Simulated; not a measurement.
# Sn2Lu2Ag2, r2SCAN: a self-consistent calculation at fixed positions

Program: an electronic-structure code (development build), plane waves with its own PAW datasets. The cell is strained, with displaced atoms. It was generated, and needn't be a real material.

## Input

Lengths are in Å, energies in eV and positions fractional. Keys for the starting density, mixing and convergence are left out.

```yaml
crystal:
  lattice:
    - [4.386096, 0.001746, -0.068482]
    - [-2.191536, 4.029835, -0.103486]
    - [-0.106852, -0.248141, 7.067326]
  atoms:
    - { symbol: Sn, position: [0.306057, 0.557701, 0.295583] }
    - { symbol: Sn, position: [0.657033, 0.29602, 0.757208] }
    - { symbol: Lu, position: [0.996097, 0.98443, 0.980587] }
    - { symbol: Lu, position: [0.984396, 0.009931, 0.471168] }
    - { symbol: Ag, position: [0.376406, 0.700546, 0.669736] }
    - { symbol: Ag, position: [0.65099, 0.333423, 0.165634] }
kpoints:
  mp_grid: { grid: [5, 5, 3], shift: [0.0, 0.0, 0.0] }
magnetization:
  spin_polarized: false
scf:
  occupations: { method: fermi_dirac, width: 0.102 }
  lower_state_search: "off"
hamiltonian:
  pseudopotentials: { kind: paw }
  xc: r2scan
basis:
  ecutwfc: 500
```

## Result

- Free energy: -56773.5693 eV per cell, -9462.2616 eV per atom (its zero depends on the PAW datasets)
- Energy extrapolated to zero smearing: -56773.5539 eV per cell
- Valence electrons: 116
- k-points at the start of the run: 38
- Spin: not polarised

Electrons near each atom are the smooth valence density's integral over a sphere (radii in Å: Sn 1.40, Lu 1.40, Ag 1.40). The spheres may overlap, only waves up to 11 Å⁻¹ are summed, and the values aren't ionic charges.

| Atom | Electrons |
|---|---|
| Sn 1 | 12.77 |
| Sn 2 | 12.61 |
| Lu 3 | 22.89 |
| Lu 4 | 23.03 |
| Ag 5 | 18.46 |
| Ag 6 | 18.46 |

Long-wave Fourier components of the smooth valence density, as the integral over the cell of the density times exp(-iG·r), in electrons:

| h k l | d, Å | Re | Im |
|---|---|---|---|
| 0 0 1 | 7.052 | -2.38 | -0.64 |
| 0 1 0 | 4.023 | 15.0 | -4.16 |
| 1 -1 0 | 3.851 | 19.5 | 3.77 |
| 1 0 0 | 3.849 | 10.9 | 3.00 |
| 0 1 -1 | 3.604 | 11.6 | -18.1 |
| 0 0 2 | 3.526 | 4.13 | -7.06 |
| 1 0 -1 | 3.467 | -0.96 | 16.7 |
| 0 1 1 | 3.395 | -9.42 | -4.03 |
| 1 -1 1 | 3.389 | -5.00 | -26.6 |
| 1 -1 -1 | 3.372 | 5.34 | -12.0 |
| 1 0 1 | 3.296 | 4.09 | 6.87 |
| 0 1 -2 | 2.748 | 43.9 | -9.23 |
| 1 0 -2 | 2.681 | 40.3 | -19.3 |
| 1 -1 2 | 2.609 | 34.8 | 17.5 |

This state isn't known to be the ground state.
